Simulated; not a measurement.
# H2Dy, r2SCAN: a self-consistent calculation at fixed positions

Program: an electronic-structure code (development build), plane waves with its own PAW datasets. The cell is a known structure type with other elements put in, at an estimated volume. It was generated, and needn't be a real material.

## Input

Lengths are in Å, energies in eV and positions fractional. Keys for the starting density, mixing and convergence are left out.

```yaml
crystal:
  lattice:
    - [-1.883002, 1.883002, 2.361061]
    - [1.883002, -1.883002, 2.361061]
    - [1.883002, 1.883002, -2.361061]
  atoms:
    - { symbol: H, position: [0.75, 0.25, 0.5] }
    - { symbol: H, position: [0.25, 0.75, 0.5] }
    - { symbol: Dy, position: [0.0, 0.0, 0.0] }
kpoints:
  mp_grid: { grid: [6, 6, 7], shift: [0.0, 0.0, 0.0] }
magnetization:
  spin_polarized: false
scf:
  occupations: { method: fermi_dirac }
  lower_state_search: standard
hamiltonian:
  pseudopotentials: { kind: paw }
  xc: r2scan
basis:
  ecutwfc: 500
```

## Result

- Free energy: -10647.5232 eV per cell, -3549.1744 eV per atom (its zero depends on the PAW datasets)
- Energy extrapolated to zero smearing: -10647.3832 eV per cell
- Valence electrons: 22
- k-points at the start of the run: 128 (the crystal's symmetry wasn't imposed)
- Spin: not polarised

Electrons near each atom are the smooth valence density's integral over a sphere (radii in Å: H 0.66, Dy 1.40). The spheres may overlap, only waves up to 11 Å⁻¹ are summed, and the values aren't ionic charges.

| Atom | Electrons |
|---|---|
| H 1 | 0.72 |
| H 2 | 0.72 |
| Dy 3 | 17.91 |

Long-wave Fourier components of the smooth valence density, as the integral over the cell of the density times exp(-iG·r), in electrons:

| h k l | d, Å | Re | Im |
|---|---|---|---|
| 0 1 -1 | 2.944 | 12.5 | 0.00 |
| 1 0 0 | 2.944 | 12.5 | 0.00 |
| 0 1 0 | 2.944 | 12.5 | 0.00 |
| 1 0 -1 | 2.944 | 12.5 | 0.00 |
| 0 0 1 | 2.663 | 10.1 | 0.00 |
| 1 -1 0 | 2.663 | 10.1 | 0.00 |
| 1 1 -1 | 2.361 | 9.12 | 0.00 |
| 1 -1 1 | 1.883 | 8.95 | 0.00 |
| 1 -1 -1 | 1.883 | 8.94 | 0.00 |
| 0 2 -1 | 1.767 | 8.12 | 0.00 |
| 1 1 0 | 1.767 | 8.13 | 0.00 |
| 1 1 -2 | 1.767 | 8.11 | 0.00 |
| 2 0 -1 | 1.767 | 8.11 | 0.00 |
| 0 1 -2 | 1.586 | 6.10 | 0.00 |

This state isn't known to be the ground state. Spin polarisation was switched off, and a magnetic state may lie much lower.
